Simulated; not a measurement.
# O8Na4Ni4, PBE +U: a self-consistent calculation at fixed positions

Program: an electronic-structure code (development build), plane waves with its own PAW datasets. The cell is a known structure type with other elements put in, at an estimated volume. It was generated, and needn't be a real material.

## Input

Lengths are in Å, energies in eV and positions fractional. Keys for the starting density, mixing and convergence are left out.

```yaml
crystal:
  lattice:
    - [5.67515593, 0.0, 0.0]
    - [0.0, 6.29050998, 0.0]
    - [0.0, 0.0, 4.74914656]
  atoms:
    - { symbol: O, position: [0.125, 0.172, 0.75] }
    - { symbol: O, position: [0.625, 0.172, 0.75] }
    - { symbol: O, position: [0.375, 0.828, 0.25] }
    - { symbol: O, position: [0.875, 0.828, 0.25] }
    - { symbol: Na, position: [0.125, 0.133, 0.25] }
    - { symbol: Na, position: [0.625, 0.133, 0.25] }
    - { symbol: Na, position: [0.375, 0.867, 0.75] }
    - { symbol: Na, position: [0.875, 0.867, 0.75] }
    - { symbol: O, position: [0.125, 0.582, 0.75] }
    - { symbol: O, position: [0.625, 0.582, 0.75] }
    - { symbol: O, position: [0.375, 0.418, 0.25] }
    - { symbol: O, position: [0.875, 0.418, 0.25] }
    - { symbol: Ni, position: [0.125, 0.6265, 0.25], spin: 2.0 }
    - { symbol: Ni, position: [0.625, 0.6265, 0.25], spin: 2.0 }
    - { symbol: Ni, position: [0.375, 0.3735, 0.75], spin: -2.0 }
    - { symbol: Ni, position: [0.875, 0.3735, 0.75], spin: -2.0 }
kpoints:
  mp_grid: { grid: [3, 3, 4], shift: [0.0, 0.5, 0.0] }
magnetization:
  spin_polarized: true
scf:
  occupations: { method: fermi_dirac }
hamiltonian:
  pseudopotentials: { kind: paw }
  xc: pbe
  hubbard:
    projectors: all-electron-ortho-atomic
    sites: [{ species: Ni, l: d, u: 7.54, j: 0.52 }]
basis:
  ecutwfc: 420
```

## Result

- Free energy: -33832.5869 eV per cell, -2114.5367 eV per atom (its zero depends on the PAW datasets)
- Energy extrapolated to zero smearing: -33832.5703 eV per cell
- Valence electrons: 156
- k-points at the start of the run: 12
- Spin: collinear
- Total spin moment of the cell: about 0.0 μB

Electrons near each atom are the smooth valence density's integral over a sphere (radii in Å: O 0.95, Na 1.40, Ni 1.38). The spheres may overlap, only waves up to 11 Å⁻¹ are summed, and the values aren't ionic charges. The spin moments are the program's own, from other spheres that don't overlap.

| Atom | Electrons | Spin moment, μB |
|---|---|---|
| O 1 | 5.65 | 0.19 |
| O 2 | 5.65 | 0.19 |
| O 3 | 5.65 | -0.19 |
| O 4 | 5.65 | -0.19 |
| Na 5 | 8.54 | 0.00 |
| Na 6 | 8.54 | 0.00 |
| Na 7 | 8.54 | 0.00 |
| Na 8 | 8.54 | 0.00 |
| O 9 | 5.63 | 0.27 |
| O 10 | 5.63 | 0.27 |
| O 11 | 5.63 | -0.27 |
| O 12 | 5.63 | -0.27 |
| Ni 13 | 18.05 | 1.30 |
| Ni 14 | 18.05 | 1.30 |
| Ni 15 | 18.05 | -1.30 |
| Ni 16 | 18.05 | -1.30 |

Long-wave Fourier components of the smooth valence density, as the integral over the cell of the density times exp(-iG·r), in electrons:

| h k l | d, Å | Re | Im |
|---|---|---|---|
| 0 1 0 | 6.290 | -33.5 | 0.00 |
| 0 1 1 | 3.790 | 28.3 | 0.00 |
| 0 1 -1 | 3.790 | -28.3 | 0.00 |
| 0 2 0 | 3.145 | -4.66 | 0.00 |
| 0 2 1 | 2.622 | -47.5 | 0.00 |
| 0 2 -1 | 2.622 | 47.5 | 0.00 |
| 2 1 0 | 2.587 | 10.5 | 0.00 |
| 2 -1 0 | 2.587 | -10.5 | 0.00 |
| 2 0 1 | 2.436 | -41.8 | 0.00 |
| 2 0 -1 | 2.436 | 41.8 | 0.00 |
| 0 0 2 | 2.375 | -100 | 0.00 |
| 2 1 1 | 2.272 | 11.0 | 0.00 |
| 2 1 -1 | 2.272 | -11.0 | 0.00 |
| 2 -1 1 | 2.272 | 11.0 | 0.00 |

This state isn't known to be the ground state.
